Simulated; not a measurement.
# CuO2H2, HSE06: a self-consistent calculation at fixed positions

Program: an electronic-structure code (development build), plane waves with its own PAW datasets. The cell is a known structure type with other elements put in, at an estimated volume. It was generated, and needn't be a real material.

## Input

Lengths are in Å, energies in eV and positions fractional. Keys for the starting density, mixing and convergence are left out.

```yaml
crystal:
  lattice:
    - [1.626015, 2.816337, 0.0]
    - [-1.626015, 2.816337, 0.0]
    - [0.0, 0.0, 4.482797]
  atoms:
    - { symbol: Cu, position: [0.0, 0.0, 0.0], spin: 1.0 }
    - { symbol: O, position: [0.3333, 0.3334, 0.226] }
    - { symbol: O, position: [0.6667, 0.6666, 0.774] }
    - { symbol: H, position: [0.3333, 0.3334, 0.446] }
    - { symbol: H, position: [0.6667, 0.6666, 0.554] }
kpoints:
  mp_grid: { grid: [6, 6, 4], shift: [0, 0, 0] }
magnetization:
  spin_polarized: true
scf:
  occupations: { method: fermi_dirac }
hamiltonian:
  pseudopotentials: { kind: paw }
  xc: hse06
basis:
  ecutwfc: 420
```

## Result

- Free energy: -7789.2257 eV per cell, -1557.8451 eV per atom (its zero depends on the PAW datasets)
- Energy extrapolated to zero smearing: -7789.2257 eV per cell
- Valence electrons: 33
- k-points at the start of the run: 47
- Spin: collinear
- Total spin moment of the cell: about 1.0 μB

Electrons near each atom are the smooth valence density's integral over a sphere (radii in Å: Cu 1.40, O 0.95, H 0.66). The spheres may overlap, only waves up to 11 Å⁻¹ are summed, and the values aren't ionic charges. The spin moments are the program's own, from other spheres that don't overlap.

| Atom | Electrons | Spin moment, μB |
|---|---|---|
| Cu 1 | 18.36 | 0.82 |
| O 2 | 5.86 | 0.04 |
| O 3 | 5.86 | 0.04 |
| H 4 | 1.00 | 0.00 |
| H 5 | 1.00 | 0.00 |

Long-wave Fourier components of the smooth valence density, as its integral over the cell times exp(-iG·r), in electrons:

| h k l | d, Å | Re | Im |
|---|---|---|---|
| 0 0 1 | 4.483 | 16.8 | 0.00 |
| 0 1 0 | 2.816 | 9.22 | 0.00 |
| 1 0 0 | 2.816 | 9.20 | 0.00 |
| 1 1 0 | 2.816 | 9.20 | 0.00 |
| 0 1 1 | 2.385 | 5.94 | 0.00 |
| 0 1 -1 | 2.385 | 19.4 | 0.00 |
| 1 0 1 | 2.385 | 5.99 | 0.00 |
| 1 0 -1 | 2.385 | 19.3 | 0.00 |
| 1 1 1 | 2.385 | 19.3 | 0.00 |
| 1 1 -1 | 2.385 | 5.99 | 0.00 |
| 0 0 2 | 2.241 | 6.07 | 0.00 |
| 0 1 2 | 1.754 | 11.4 | 0.00 |
| 0 1 -2 | 1.754 | 13.4 | 0.00 |
| 1 0 2 | 1.754 | 11.5 | 0.00 |

This state isn't known to be the ground state.
